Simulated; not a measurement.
# Cr4Nd3Br7, PBE: a self-consistent calculation at fixed positions

Program: an electronic-structure code (development build), plane waves with its own PAW datasets. The cell is a slab in vacuum. It was generated, and needn't be a real material.

## Input

Lengths are in Å, energies in eV and positions fractional. Keys for the starting density, mixing and convergence are left out.

```yaml
crystal:
  lattice:
    - [9.06046, 0.0, 0.0]
    - [1.138099, 4.379262, 0.0]
    - [0.0, 0.0, 15.823672]
  atoms:
    - { symbol: Cr, position: [0.396017, 0.272541, 0.051599] }
    - { symbol: Cr, position: [0.40524, 0.288114, 0.451434] }
    - { symbol: Nd, position: [0.167845, 0.970227, 0.346371] }
    - { symbol: Nd, position: [0.608115, 0.74692, 0.165682] }
    - { symbol: Nd, position: [0.831699, 0.062144, 0.519298] }
    - { symbol: Br, position: [0.717561, 0.18329, 0.025619] }
    - { symbol: Br, position: [0.071906, 0.467278, 0.471633] }
    - { symbol: Br, position: [0.728211, 0.132287, 0.296976] }
    - { symbol: Br, position: [0.070075, 0.487136, 0.201272] }
    - { symbol: Br, position: [0.553806, 0.726873, 0.368904] }
    - { symbol: Br, position: [0.276819, 0.836629, 0.127658] }
    - { symbol: Br, position: [0.400998, 0.261583, 0.250105] }
    - { symbol: Cr, position: [0.941152, 0.98062, 0.13832] }
    - { symbol: Cr, position: [0.872468, 0.546562, 0.345922] }
kpoints:
  mp_grid: { grid: [2, 4, 1], shift: [0.5, 0.5, 0.0] }
magnetization:
  spin_polarized: false
scf:
  occupations: { method: fermi_dirac }
  lower_state_search: "off"
hamiltonian:
  pseudopotentials: { kind: paw }
  xc: pbe
basis:
  ecutwfc: 420
```

## Result

- Free energy: -54972.8999 eV per cell, -3926.6357 eV per atom (its zero depends on the PAW datasets)
- Energy extrapolated to zero smearing: -54971.4653 eV per cell
- Valence electrons: 147
- k-points at the start of the run: 4
- Spin: not polarised

Electrons near each atom are the smooth valence density's integral over a sphere (radii in Å: Cr 1.40, Nd 1.40, Br 1.40). The spheres may overlap, only waves up to 11 Å⁻¹ are summed, and the values aren't ionic charges.

| Atom | Electrons |
|---|---|
| Cr 1 | 12.81 |
| Cr 2 | 12.74 |
| Nd 3 | 11.51 |
| Nd 4 | 11.51 |
| Nd 5 | 11.47 |
| Br 6 | 6.03 |
| Br 7 | 6.11 |
| Br 8 | 6.13 |
| Br 9 | 6.13 |
| Br 10 | 6.09 |
| Br 11 | 6.11 |
| Br 12 | 6.18 |
| Cr 13 | 12.92 |
| Cr 14 | 13.00 |

Long-wave Fourier components of the smooth valence density, as its integral over the cell times exp(-iG·r), in electrons:

| h k l | d, Å | Re | Im |
|---|---|---|---|
| 0 0 1 | 15.824 | -13.1 | -83.4 |
| 1 0 0 | 8.769 | -0.35 | 5.88 |
| 0 0 2 | 7.912 | 10.5 | -2.95 |
| 1 0 1 | 7.670 | -11.7 | -4.52 |
| 1 0 -1 | 7.670 | -13.0 | -1.27 |
| 1 0 2 | 5.874 | -5.02 | 0.13 |
| 1 0 -2 | 5.874 | -12.2 | -5.47 |
| 0 0 3 | 5.275 | -9.19 | -27.9 |
| 1 0 3 | 4.520 | -16.1 | 6.53 |
| 1 0 -3 | 4.520 | 7.37 | -10.1 |
| 2 0 0 | 4.385 | 5.51 | 24.2 |
| 1 1 0 | 4.383 | -3.87 | 16.8 |
| 0 1 0 | 4.379 | 11.1 | -15.0 |
| 2 0 1 | 4.225 | 7.32 | -11.2 |

This state isn't known to be the ground state.
